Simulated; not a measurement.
# In2Co3S2, r2SCAN: a self-consistent calculation at fixed positions

Program: an electronic-structure code (development build), plane waves with its own PAW datasets. The cell matches entry 7221270 of the Crystallography Open Database, at 0.991 times its volume per atom.

## Input

Lengths are in Å, energies in eV and positions fractional. Keys for the starting density, mixing and convergence are left out.

```yaml
crystal:
  lattice:
    - [5.47713195, 0.0, 0.0]
    - [2.91135223, 4.63929459, 0.0]
    - [2.91135223, 1.6101358, 4.35091533]
  atoms:
    - { symbol: In, position: [0.0, 0.0, 0.0] }
    - { symbol: Co, position: [0.5, 0.0, 0.0] }
    - { symbol: Co, position: [0.0, 0.5, 0.0] }
    - { symbol: Co, position: [0.0, 0.0, 0.5] }
    - { symbol: S, position: [0.279, 0.279, 0.279] }
    - { symbol: S, position: [0.721, 0.721, 0.721] }
    - { symbol: In, position: [0.5, 0.5, 0.5] }
kpoints:
  mp_grid: { grid: [4, 4, 4], shift: [0.0, 0.0, 0.0] }
magnetization:
  spin_polarized: true
scf:
  occupations: { method: gaussian, width: 0.1167 }
hamiltonian:
  pseudopotentials: { kind: paw }
  xc: r2scan
basis:
  ecutwfc: 500
```

## Result

- Free energy: -28432.2399 eV per cell, -4061.7486 eV per atom (its zero depends on the PAW datasets)
- Energy extrapolated to zero smearing: -28432.2324 eV per cell
- Valence electrons: 89
- k-points at the start of the run: 13
- Spin: collinear
- Total spin moment of the cell: about 2.9 μB

Electrons near each atom are the smooth valence density's integral over a sphere (radii in Å: In 1.40, Co 1.39, S 1.32). The spheres may overlap, only waves up to 11 Å⁻¹ are summed, and the values aren't ionic charges. The spin moments are the program's own, from other spheres that don't overlap.

| Atom | Electrons | Spin moment, μB |
|---|---|---|
| In 1 | 11.46 | -0.04 |
| Co 2 | 17.17 | 1.12 |
| Co 3 | 17.17 | 1.12 |
| Co 4 | 17.17 | 1.12 |
| S 5 | 5.65 | -0.04 |
| S 6 | 5.65 | -0.04 |
| In 7 | 11.61 | -0.06 |

Long-wave Fourier components of the smooth valence density, as its integral over the cell times exp(-iG·r), in electrons:

| h k l | d, Å | Re | Im |
|---|---|---|---|
| 1 1 1 | 4.542 | -40.0 | 0.00 |
| 0 1 0 | 4.351 | 13.1 | 0.00 |
| 1 0 0 | 4.351 | 13.1 | 0.00 |
| 0 0 1 | 4.351 | 13.1 | 0.00 |
| 1 1 0 | 3.807 | -2.65 | 0.00 |
| 0 1 1 | 3.807 | -2.65 | 0.00 |
| 1 0 1 | 3.807 | -2.65 | 0.00 |
| 2 1 1 | 2.736 | 5.12 | 0.00 |
| 1 1 2 | 2.736 | 5.12 | 0.00 |
| 1 2 1 | 2.736 | 5.12 | 0.00 |
| 1 0 -1 | 2.651 | 5.68 | 0.00 |
| 0 1 -1 | 2.651 | 5.68 | 0.00 |
| 1 -1 0 | 2.651 | 5.68 | 0.00 |
| 2 1 2 | 2.344 | 8.36 | 0.00 |

This state isn't known to be the ground state.
